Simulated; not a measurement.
# B3N6NaSr4, a composed functional: a self-consistent calculation at fixed positions

Program: an electronic-structure code (development build), plane waves with its own PAW datasets. The cell is strained, with displaced atoms. It was generated, and needn't be a real material.

## Input

Lengths are in Å, energies in eV and positions fractional. Keys for the starting density, mixing and convergence are left out.

```yaml
crystal:
  lattice:
    - [-3.839527, 3.98122, 3.906127]
    - [3.882975, -3.927605, 3.89596]
    - [3.693369, 3.781448, -3.852512]
  atoms:
    - { symbol: B, position: [0.998908, 0.501371, 0.500589] }
    - { symbol: B, position: [0.50025, 0.998065, 0.496144] }
    - { symbol: B, position: [0.499364, 0.503065, 0.999349] }
    - { symbol: "N", position: [0.002889, 0.334721, 0.331149] }
    - { symbol: "N", position: [0.32495, 0.997886, 0.32674] }
    - { symbol: "N", position: [0.001466, 0.678351, 0.67573] }
    - { symbol: "N", position: [0.675105, 0.99738, 0.675784] }
    - { symbol: "N", position: [0.326731, 0.327849, 0.999183] }
    - { symbol: "N", position: [0.672632, 0.672695, 0.996979] }
    - { symbol: Na, position: [0.001339, 0.002115, 0.003925] }
    - { symbol: Sr, position: [0.499749, 0.495942, 0.50077] }
    - { symbol: Sr, position: [0.49588, 0.99732, 0.997265] }
    - { symbol: Sr, position: [0.001751, 0.999321, 0.501289] }
    - { symbol: Sr, position: [0.996732, 0.498326, 0.998482] }
kpoints:
  mp_grid: { grid: [3, 4, 4], shift: [0.0, 0.0, 0.0] }
magnetization:
  spin_polarized: false
scf:
  occupations: { method: cold, width: 0.2215 }
  lower_state_search: "off"
hamiltonian:
  pseudopotentials: { kind: paw }
  xc:
    exchange: { pbe: { weight: 1.0, kappa: 0.846, mu: 0.1271 } }
    correlation: pbe
basis:
  ecutwfc: 420
```

## Result

- Free energy: -18162.6855 eV per cell, -1297.3347 eV per atom (its zero depends on the PAW datasets)
- Energy extrapolated to zero smearing: -18162.6855 eV per cell
- Valence electrons: 88
- k-points at the start of the run: 26
- Spin: not polarised

Electrons near each atom are the smooth valence density's integral over a sphere (radii in Å: B 1.15, N 1.02, Na 1.40, Sr 1.40). The spheres may overlap, only waves up to 11 Å⁻¹ are summed, and the values aren't ionic charges.

| Atom | Electrons |
|---|---|
| B 1 | 4.67 |
| B 2 | 4.28 |
| B 3 | 4.33 |
| N 4 | 5.10 |
| N 5 | 5.04 |
| N 6 | 5.06 |
| N 7 | 4.98 |
| N 8 | 5.01 |
| N 9 | 5.03 |
| Na 10 | 8.43 |
| Sr 11 | 8.03 |
| Sr 12 | 8.02 |
| Sr 13 | 8.03 |
| Sr 14 | 8.02 |

Long-wave Fourier components of the smooth valence density, as its integral over the cell times exp(-iG·r), in electrons:

| h k l | d, Å | Re | Im |
|---|---|---|---|
| 1 0 0 | 5.540 | 6.59 | -0.33 |
| 1 -1 0 | 5.525 | 6.56 | -0.37 |
| 0 1 0 | 5.465 | 6.35 | 0.21 |
| 0 1 -1 | 5.463 | 6.59 | 0.05 |
| 1 0 -1 | 5.402 | 6.49 | 0.21 |
| 0 0 1 | 5.318 | 6.46 | 0.32 |
| 1 1 -1 | 3.901 | 0.54 | -0.55 |
| 1 -1 1 | 3.879 | 0.43 | 0.27 |
| 1 -1 -1 | 3.786 | 0.68 | 0.05 |
| 2 -1 0 | 3.208 | -5.97 | -0.09 |
| 1 -2 1 | 3.190 | -5.97 | -0.33 |
| 2 0 -1 | 3.189 | -5.67 | 0.45 |
| 0 2 -1 | 3.184 | -5.72 | -0.11 |
| 1 1 0 | 3.172 | -5.69 | -0.31 |

This state isn't known to be the ground state.
